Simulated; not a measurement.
# WGe, a composed functional: a self-consistent calculation at fixed positions

Program: an electronic-structure code (development build), plane waves with its own PAW datasets. The cell is a known structure type with other elements put in, then strained and with its atoms displaced. It was generated, and needn't be a real material.

## Input

Lengths are in Å, energies in eV and positions fractional. Keys for the starting density, mixing and convergence are left out.

```yaml
crystal:
  lattice:
    - [3.404902, 0.011259, 0.053982]
    - [-1.692701, 2.83251, -0.04354]
    - [0.052798, -0.01869, 3.324494]
  atoms:
    - { symbol: W, position: [0.11202, 0.000595, 0.951747] }
    - { symbol: Ge, position: [0.754768, 0.382591, 0.478192] }
kpoints:
  mp_grid: { grid: [6, 6, 5], shift: [0.5, 0.5, 0.5] }
magnetization:
  spin_polarized: false
scf:
  occupations: { method: fermi_dirac }
  lower_state_search: "off"
hamiltonian:
  pseudopotentials: { kind: paw }
  xc: { exchange: { pbe: 0.63, rpbe: 0.37 }, correlation: pbe }
basis:
  ecutwfc: 420
```

## Result

- Free energy: -14685.6454 eV per cell, -7342.8227 eV per atom (its zero depends on the PAW datasets)
- Energy extrapolated to zero smearing: -14685.6332 eV per cell
- Valence electrons: 28
- k-points at the start of the run: 90
- Spin: not polarised

Electrons near each atom are the smooth valence density's integral over a sphere (radii in Å: W 1.40, Ge 1.40). The spheres may overlap, only waves up to 11 Å⁻¹ are summed, and the values aren't ionic charges.

| Atom | Electrons |
|---|---|
| W 1 | 12.58 |
| Ge 2 | 13.66 |

Long-wave Fourier components of the smooth valence density, as its integral over the cell times exp(-iG·r), in electrons:

| h k l | d, Å | Re | Im |
|---|---|---|---|
| 0 0 1 | 3.323 | -2.37 | 1.06 |
| 1 0 0 | 2.928 | 5.69 | 4.92 |
| 1 -1 0 | 2.910 | -1.18 | -11.4 |
| 0 1 0 | 2.838 | -0.11 | -6.27 |
| 1 -1 1 | 2.226 | 9.09 | 4.58 |
| 1 0 1 | 2.220 | 5.17 | -9.70 |
| 1 0 -1 | 2.174 | 1.12 | -11.5 |
| 0 1 -1 | 2.171 | 10.7 | 3.03 |
| 1 -1 -1 | 2.154 | 8.45 | 1.04 |
| 0 1 1 | 2.146 | 9.14 | 7.21 |
| 2 -1 0 | 1.702 | 4.91 | -7.26 |
| 0 0 2 | 1.661 | 7.94 | 3.04 |
| 1 1 0 | 1.659 | 5.90 | -6.32 |
| 1 -2 0 | 1.649 | 8.09 | -1.18 |

This state isn't known to be the ground state.
